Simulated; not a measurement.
# IrMn3N, PBEsol +U with spin-orbit coupling: a self-consistent calculation at fixed positions

Program: an electronic-structure code (development build), plane waves with its own PAW datasets. The cell is strained, with displaced atoms. It was generated, and needn't be a real material.

## Input

Lengths are in Å, energies in eV and positions fractional. Keys for the starting density, mixing and convergence are left out.

```yaml
crystal:
  lattice:
    - [3.98002, 0.001416, -0.000118]
    - [0.001416, 3.979042, 0.00018]
    - [-0.000118, 0.00018, 3.979932]
  atoms:
    - { symbol: Ir, position: [0.953336, 0.987509, 0.039499] }
    - { symbol: Mn, position: [0.036161, 0.468615, 0.430621] }
    - { symbol: Mn, position: [0.464885, 0.039552, 0.517784] }
    - { symbol: Mn, position: [0.495282, 0.493727, 0.983816] }
    - { symbol: "N", position: [0.495934, 0.559481, 0.486346] }
kpoints:
  mp_grid: { grid: [5, 5, 5], shift: [0.0, 0.0, 0.0] }
magnetization:
  noncollinear: true
  spin_orbit: true
scf:
  occupations: { method: gaussian, width: 0.038 }
hamiltonian:
  pseudopotentials: { kind: paw_fr }
  xc: pbesol
  hubbard:
    projectors: all-electron-ortho-atomic
    sites: [{ species: Ir, l: d, u_eff: 6.17 }]
basis:
  ecutwfc: 420
```

## Result

- Free energy: -23809.9891 eV per cell, -4761.9978 eV per atom (its zero depends on the PAW datasets)
- Energy extrapolated to zero smearing: -23809.9864 eV per cell
- Valence electrons: 67
- k-points at the start of the run: 63
- Spin: spinor wavefunctions, with every site's spin moment under 0.01 μB

Electrons near each atom are the smooth valence density's integral over a sphere (radii in Å: Ir 1.40, Mn 1.40, N 1.02). The spheres may overlap, only waves up to 11 Å⁻¹ are summed, and the values aren't ionic charges.

| Atom | Electrons |
|---|---|
| Ir 1 | 15.98 |
| Mn 2 | 14.95 |
| Mn 3 | 14.84 |
| Mn 4 | 14.79 |
| N 5 | 5.02 |

Eigenvalues of the Hubbard occupation matrices (spin and orbital together):

- Ir 1 5d: 0.73 0.73 0.76 0.76 0.80 0.80 0.91 0.91 0.93 0.93

Long-wave Fourier components of the smooth valence density, as its integral over the cell times exp(-iG·r), in electrons:

| h k l | d, Å | Re | Im |
|---|---|---|---|
| 1 0 0 | 3.980 | -3.92 | -2.19 |
| 0 0 1 | 3.980 | -2.59 | -5.93 |
| 0 1 0 | 3.979 | -3.25 | -3.39 |
| 1 1 0 | 2.815 | 1.65 | 3.62 |
| 1 0 -1 | 2.814 | 2.78 | 14.8 |
| 1 0 1 | 2.814 | 2.72 | -1.51 |
| 0 1 1 | 2.814 | 1.06 | 5.51 |
| 0 1 -1 | 2.814 | 1.49 | 1.23 |
| 1 -1 0 | 2.813 | 4.05 | 2.77 |
| 1 1 1 | 2.298 | 29.2 | 5.14 |
| 1 1 -1 | 2.298 | 28.0 | 1.81 |
| 1 -1 -1 | 2.297 | 25.0 | -0.34 |
| 1 -1 1 | 2.297 | 29.8 | 2.39 |
| 2 0 0 | 1.990 | 27.4 | 3.51 |

A later search on this cell and these settings reached a lower state, so the state above isn't the ground state.
